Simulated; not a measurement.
# C2OH4, a composed functional: a self-consistent calculation at fixed positions

Program: an electronic-structure code (development build), plane waves with its own PAW datasets. The system is an isolated atom, molecule or cluster in a periodic box.

## Input

Lengths are in Å, energies in eV and positions fractional. Keys for the starting density, mixing and convergence are left out.

```yaml
crystal:
  lattice:
    - [9.388144, 0.0, 0.0]
    - [0.0, 8.969415, 0.0]
    - [0.0, 0.0, 9.68102]
  atoms:
    - { symbol: C, position: [0.428338618, 0.551491971, 0.571182362] }
    - { symbol: C, position: [0.549634843, 0.472977297, 0.460211042] }
    - { symbol: O, position: [0.626062051, 0.391394883, 0.513977783] }
    - { symbol: H, position: [0.377766379, 0.608605117, 0.512483084] }
    - { symbol: H, position: [0.373937949, 0.449216334, 0.599486581] }
    - { symbol: H, position: [0.478395486, 0.607492668, 0.637374631] }
    - { symbol: H, position: [0.543273318, 0.510510797, 0.362625369] }
kpoints:
  mp_grid: { grid: [1, 1, 1], shift: [0.0, 0.0, 0.0] }
magnetization:
  spin_polarized: false
scf:
  occupations: { method: fermi_dirac }
  lower_state_search: "off"
hamiltonian:
  pseudopotentials: { kind: paw }
  xc: { exchange: r2scan, correlation: pbesol }
basis:
  ecutwfc: 500
```

## Result

- Free energy: -1136.7733 eV per cell, -162.3962 eV per atom (its zero depends on the PAW datasets)
- Energy extrapolated to zero smearing: -1136.7733 eV per cell
- Valence electrons: 18
- k-points at the start of the run: 1
- Spin: not polarised

Electrons near each atom are the smooth valence density's integral over a sphere (radii in Å: C 1.06, O 0.95, H 0.66). The spheres may overlap, only waves up to 11 Å⁻¹ are summed, and the values aren't ionic charges.

| Atom | Electrons |
|---|---|
| C 1 | 4.87 |
| C 2 | 5.31 |
| O 3 | 6.09 |
| H 4 | 1.18 |
| H 5 | 0.88 |
| H 6 | 1.09 |
| H 7 | 1.00 |

Long-wave Fourier components of the smooth valence density, as its integral over the cell times exp(-iG·r), in electrons:

| h k l | d, Å | Re | Im |
|---|---|---|---|
| 0 0 1 | 9.681 | -15.9 | 1.99 |
| 1 0 0 | 9.388 | -14.2 | 2.54 |
| 0 1 0 | 8.969 | -15.1 | -2.27 |
| 1 0 1 | 6.740 | 13.7 | -4.12 |
| 1 0 -1 | 6.740 | 11.2 | -1.19 |
| 0 1 1 | 6.580 | 12.7 | 0.91 |
| 0 1 -1 | 6.580 | 13.8 | 3.96 |
| 1 1 0 | 6.485 | 15.7 | -0.50 |
| 1 -1 0 | 6.485 | 8.40 | -3.01 |
| 1 1 1 | 5.388 | -14.5 | 1.92 |
| 1 1 -1 | 5.388 | -13.3 | -1.06 |
| 1 -1 1 | 5.388 | -8.88 | 4.02 |
| 1 -1 -1 | 5.388 | -5.25 | 2.61 |
| 0 0 2 | 4.840 | 11.0 | -3.06 |

This state isn't known to be the ground state.
